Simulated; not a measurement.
# Ca2Ni2Ge2Ag2, PBE: a self-consistent calculation at fixed positions

Program: an electronic-structure code (development build), plane waves with its own PAW datasets. The cell is a known structure type with other elements put in, at an estimated volume. It was generated, and needn't be a real material.

## Input

Lengths are in Å, energies in eV and positions fractional. Keys for the starting density, mixing and convergence are left out.

```yaml
crystal:
  lattice:
    - [4.345537, 0.0, 0.0]
    - [0.0, 4.345537, 0.0]
    - [0.0, 0.0, 8.4278]
  atoms:
    - { symbol: Ca, position: [0.25, 0.25, 0.1507] }
    - { symbol: Ca, position: [0.75, 0.75, 0.8493] }
    - { symbol: Ni, position: [0.75, 0.25, 0.5] }
    - { symbol: Ni, position: [0.25, 0.75, 0.5] }
    - { symbol: Ge, position: [0.25, 0.25, 0.6605] }
    - { symbol: Ge, position: [0.75, 0.75, 0.3395] }
    - { symbol: Ag, position: [0.75, 0.25, 0.0] }
    - { symbol: Ag, position: [0.25, 0.75, 0.0] }
kpoints:
  mp_grid: { grid: [4, 4, 2], shift: [0.0, 0.0, 0.5] }
magnetization:
  spin_polarized: false
scf:
  occupations: { method: gaussian, width: 0.1207 }
  lower_state_search: "off"
hamiltonian:
  pseudopotentials: { kind: paw }
  xc: pbe
basis:
  ecutwfc: 420
```

## Result

- Free energy: -39081.3179 eV per cell, -4885.1647 eV per atom (its zero depends on the PAW datasets)
- Energy extrapolated to zero smearing: -39081.3123 eV per cell
- Valence electrons: 122
- k-points at the start of the run: 6
- Spin: not polarised

Electrons near each atom are the smooth valence density's integral over a sphere (radii in Å: Ca 1.40, Ni 1.38, Ge 1.40, Ag 1.40). The spheres may overlap, only waves up to 11 Å⁻¹ are summed, and the values aren't ionic charges.

| Atom | Electrons |
|---|---|
| Ca 1 | 8.85 |
| Ca 2 | 8.85 |
| Ni 3 | 17.38 |
| Ni 4 | 17.38 |
| Ge 5 | 12.78 |
| Ge 6 | 12.78 |
| Ag 7 | 18.37 |
| Ag 8 | 18.37 |

Long-wave Fourier components of the smooth valence density, as its integral over the cell times exp(-iG·r), in electrons:

| h k l | d, Å | Re | Im |
|---|---|---|---|
| 0 0 1 | 8.428 | -2.25 | 0.00 |
| 0 0 2 | 4.214 | 47.2 | 0.00 |
| 0 1 1 | 3.862 | 7.58 | 0.00 |
| 0 1 -1 | 3.862 | -7.58 | 0.00 |
| 1 0 1 | 3.862 | 7.58 | 0.00 |
| 1 0 -1 | 3.862 | -7.58 | 0.00 |
| 1 1 0 | 3.073 | 22.2 | 0.00 |
| 1 -1 0 | 3.073 | -22.2 | 0.00 |
| 0 1 2 | 3.025 | -28.2 | 0.00 |
| 0 1 -2 | 3.025 | 28.2 | 0.00 |
| 1 0 2 | 3.025 | -28.2 | 0.00 |
| 1 0 -2 | 3.025 | 28.2 | 0.00 |
| 1 1 1 | 2.887 | 1.48 | 0.00 |
| 1 1 -1 | 2.887 | 1.48 | 0.00 |

This state isn't known to be the ground state.
